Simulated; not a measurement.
# RbTe4Sb3, PBE: a self-consistent calculation at fixed positions

Program: an electronic-structure code (development build), plane waves with its own PAW datasets. The cell is disordered. It was generated, and needn't be a real material.

## Input

Lengths are in Å, energies in eV and positions fractional. Keys for the starting density, mixing and convergence are left out.

```yaml
crystal:
  lattice:
    - [6.385093, -0.822045, 0.581202]
    - [0.073274, 7.20605, -1.45266]
    - [0.59791, 0.45897, 6.70219]
  atoms:
    - { symbol: Rb, position: [0.706075, 0.651577, 0.830794] }
    - { symbol: Te, position: [0.493905, 0.015951, 0.577802] }
    - { symbol: Te, position: [0.161627, 0.399425, 0.967916] }
    - { symbol: Te, position: [0.356528, 0.041422, 0.065714] }
    - { symbol: Te, position: [0.077967, 0.336841, 0.504665] }
    - { symbol: Sb, position: [0.001168, 0.725145, 0.305699] }
    - { symbol: Sb, position: [0.833784, 0.082011, 0.173015] }
    - { symbol: Sb, position: [0.569351, 0.431705, 0.322139] }
kpoints:
  mp_grid: { grid: [3, 3, 3], shift: [0.5, 0.5, 0.0] }
magnetization:
  spin_polarized: false
scf:
  occupations: { method: fermi_dirac }
  lower_state_search: "off"
hamiltonian:
  pseudopotentials: { kind: paw }
  xc: pbe
basis:
  ecutwfc: 420
```

## Result

- Free energy: -50639.4382 eV per cell, -6329.9298 eV per atom (its zero depends on the PAW datasets)
- Energy extrapolated to zero smearing: -50639.3062 eV per cell
- Valence electrons: 118
- k-points at the start of the run: 14
- Spin: not polarised

Electrons near each atom are the smooth valence density's integral over a sphere (radii in Å: Rb 1.40, Te 1.40, Sb 1.40). The spheres may overlap, only waves up to 11 Å⁻¹ are summed, and the values aren't ionic charges.

| Atom | Electrons |
|---|---|
| Rb 1 | 7.46 |
| Te 2 | 13.92 |
| Te 3 | 13.94 |
| Te 4 | 13.93 |
| Te 5 | 13.91 |
| Sb 6 | 12.85 |
| Sb 7 | 12.88 |
| Sb 8 | 12.84 |

Long-wave Fourier components of the smooth valence density, as its integral over the cell times exp(-iG·r), in electrons:

| h k l | d, Å | Re | Im |
|---|---|---|---|
| 0 1 0 | 7.243 | 2.16 | -18.7 |
| 0 0 1 | 6.609 | -0.49 | -25.1 |
| 1 0 0 | 6.331 | 2.76 | -6.26 |
| 0 1 -1 | 5.170 | 7.08 | 1.79 |
| 1 -1 0 | 5.059 | -5.67 | 0.94 |
| 1 0 1 | 4.969 | 8.71 | -17.3 |
| 0 1 1 | 4.637 | 2.91 | -2.48 |
| 1 1 0 | 4.519 | -28.2 | 4.05 |
| 1 -1 1 | 4.470 | -4.97 | -0.72 |
| 1 0 -1 | 4.256 | -4.58 | 1.53 |
| 1 1 1 | 3.805 | 13.9 | -22.8 |
| 1 -1 -1 | 3.679 | 18.9 | 6.23 |
| 1 1 -1 | 3.660 | -14.2 | 22.2 |
| 0 2 0 | 3.622 | 18.7 | 3.43 |

This state isn't known to be the ground state.
